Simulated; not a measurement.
# Y4V4N8, PBE +U: a self-consistent calculation at fixed positions

Program: an electronic-structure code (development build), plane waves with its own PAW datasets. The cell is a known structure type with other elements put in, then strained and with its atoms displaced. It was generated, and needn't be a real material.

## Input

Lengths are in Å, energies in eV and positions fractional. Keys for the starting density, mixing and convergence are left out.

```yaml
crystal:
  lattice:
    - [5.631067, 0.011092, 0.00286]
    - [0.006481, 3.289975, -0.007882]
    - [0.005596, -0.026397, 11.020274]
  atoms:
    - { symbol: "Y", position: [0.096267, 0.298465, 0.137939] }
    - { symbol: "Y", position: [0.404475, 0.81226, 0.646607] }
    - { symbol: "Y", position: [0.528584, 0.279549, 0.372419] }
    - { symbol: "Y", position: [0.910895, 0.824431, 0.864375] }
    - { symbol: V, position: [0.388098, 0.244373, 0.913495] }
    - { symbol: V, position: [0.060121, 0.701532, 0.404273] }
    - { symbol: V, position: [0.902269, 0.23086, 0.609084] }
    - { symbol: V, position: [0.595191, 0.699727, 0.080924] }
    - { symbol: "N", position: [0.74436, 0.225466, 0.004819] }
    - { symbol: "N", position: [0.764366, 0.730433, 0.514248] }
    - { symbol: "N", position: [0.227677, 0.252585, 0.497287] }
    - { symbol: "N", position: [0.2158, 0.846484, 0.984738] }
    - { symbol: "N", position: [0.11331, 0.281272, 0.763974] }
    - { symbol: "N", position: [0.321274, 0.739353, 0.251003] }
    - { symbol: "N", position: [0.695313, 0.247995, 0.747606] }
    - { symbol: "N", position: [0.841626, 0.763542, 0.224212] }
kpoints:
  mp_grid: { grid: [3, 6, 2], shift: [0.0, 0.5, 0.0] }
magnetization:
  spin_polarized: false
scf:
  occupations: { method: fermi_dirac }
  lower_state_search: "off"
hamiltonian:
  pseudopotentials: { kind: paw }
  xc: pbe
  hubbard:
    projectors: all-electron-ortho-atomic
    sites: [{ species: V, l: d, u: 2.94, j: 0.77 }]
basis:
  ecutwfc: 420
```

## Result

- Free energy: -30122.8152 eV per cell, -1882.6759 eV per atom (its zero depends on the PAW datasets)
- Energy extrapolated to zero smearing: -30122.6752 eV per cell
- Valence electrons: 136
- k-points at the start of the run: 18
- Spin: not polarised

Electrons near each atom are the smooth valence density's integral over a sphere (radii in Å: Y 1.40, V 1.40, N 1.02). The spheres may overlap, only waves up to 11 Å⁻¹ are summed, and the values aren't ionic charges.

| Atom | Electrons |
|---|---|
| Y 1 | 9.17 |
| Y 2 | 8.96 |
| Y 3 | 9.07 |
| Y 4 | 9.41 |
| V 5 | 12.57 |
| V 6 | 12.30 |
| V 7 | 12.66 |
| V 8 | 12.43 |
| N 9 | 4.92 |
| N 10 | 4.86 |
| N 11 | 4.90 |
| N 12 | 4.99 |
| N 13 | 4.85 |
| N 14 | 4.79 |
| N 15 | 4.85 |
| N 16 | 4.72 |

Eigenvalues of the Hubbard occupation matrices (for one spin):

- V 5 3d: 0.25 0.26 0.34 0.46 0.55
- V 6 3d: 0.28 0.31 0.37 0.41 0.44
- V 7 3d: 0.27 0.31 0.33 0.39 0.49
- V 8 3d: 0.24 0.29 0.35 0.43 0.51

Long-wave Fourier components of the smooth valence density, as its integral over the cell times exp(-iG·r), in electrons:

| h k l | d, Å | Re | Im |
|---|---|---|---|
| 0 0 1 | 11.020 | 2.83 | 2.61 |
| 1 0 0 | 5.631 | 4.91 | -1.13 |
| 0 0 2 | 5.510 | 12.1 | -0.55 |
| 1 0 1 | 5.016 | -14.2 | 1.86 |
| 1 0 -1 | 5.012 | -7.69 | -2.15 |
| 1 0 2 | 3.940 | 6.97 | 0.01 |
| 1 0 -2 | 3.936 | -13.5 | 0.44 |
| 0 0 3 | 3.673 | 3.54 | -1.21 |
| 0 1 0 | 3.290 | -0.40 | -2.11 |
| 0 1 -1 | 3.157 | -13.6 | -8.80 |
| 0 1 1 | 3.148 | 18.3 | 8.57 |
| 1 0 3 | 3.078 | -9.60 | 0.01 |
| 1 0 -3 | 3.075 | -16.1 | -0.44 |
| 1 1 0 | 2.845 | -2.57 | 0.76 |

This state isn't known to be the ground state.
